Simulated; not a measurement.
# Tl3Pt3, r2SCAN: a self-consistent calculation at fixed positions

Program: an electronic-structure code (development build), plane waves with its own PAW datasets. The cell is a known structure type with other elements put in, at an estimated volume, with no exact symmetry. It was generated, and needn't be a real material.

## Input

Lengths are in Å, energies in eV and positions fractional. Keys for the starting density, mixing and convergence are left out.

```yaml
crystal:
  lattice:
    - [2.81003325, 4.88574231, 0.00256653]
    - [-2.82571886, 4.89479854, 0.00331218]
    - [-0.00061701, 0.00280972, 4.66942992]
  atoms:
    - { symbol: Tl, position: [0.465462, 0.51842, 0.949854] }
    - { symbol: Tl, position: [0.544648, 0.957193, 0.014742] }
    - { symbol: Tl, position: [0.003872, 0.515435, 0.991926] }
    - { symbol: Pt, position: [0.028823, 0.003776, 0.027745] }
    - { symbol: Pt, position: [0.315419, 0.346498, 0.48965] }
    - { symbol: Pt, position: [0.649848, 0.649978, 0.487137] }
kpoints:
  mp_grid: { grid: [4, 4, 4], shift: [0.0, 0.0, 0.0] }
magnetization:
  spin_polarized: false
scf:
  occupations: { method: fermi_dirac }
  lower_state_search: "off"
hamiltonian:
  pseudopotentials: { kind: paw }
  xc: r2scan
basis:
  ecutwfc: 500
```

## Result

- Free energy: -71981.3421 eV per cell, -11996.8904 eV per atom (its zero depends on the PAW datasets)
- Energy extrapolated to zero smearing: -71981.2919 eV per cell
- Valence electrons: 93
- k-points at the start of the run: 36
- Spin: not polarised

Electrons near each atom are the smooth valence density's integral over a sphere (radii in Å: Tl 1.40, Pt 1.40). The spheres may overlap, only waves up to 11 Å⁻¹ are summed, and the values aren't ionic charges.

| Atom | Electrons |
|---|---|
| Tl 1 | 11.64 |
| Tl 2 | 11.59 |
| Tl 3 | 11.63 |
| Pt 4 | 16.95 |
| Pt 5 | 16.91 |
| Pt 6 | 16.95 |

Long-wave Fourier components of the smooth valence density, as its integral over the cell times exp(-iG·r), in electrons:

| h k l | d, Å | Re | Im |
|---|---|---|---|
| 1 1 0 | 4.890 | -7.67 | -2.17 |
| 0 1 0 | 4.890 | -12.4 | 4.23 |
| 1 0 0 | 4.876 | -9.27 | -3.90 |
| 0 0 1 | 4.669 | 13.8 | -2.00 |
| 1 1 1 | 3.379 | 12.6 | 1.93 |
| 0 1 1 | 3.378 | 18.2 | -0.96 |
| 0 1 -1 | 3.376 | 18.2 | 8.05 |
| 1 1 -1 | 3.375 | 14.5 | -0.84 |
| 1 0 1 | 3.373 | 17.1 | -2.89 |
| 1 0 -1 | 3.372 | 16.2 | 1.93 |
| 1 2 0 | 2.826 | 23.7 | -2.68 |
| 2 1 0 | 2.818 | 23.1 | -2.20 |
| 1 -1 0 | 2.818 | 24.7 | 5.38 |
| 2 2 0 | 2.445 | 12.8 | -6.46 |

This state isn't known to be the ground state.
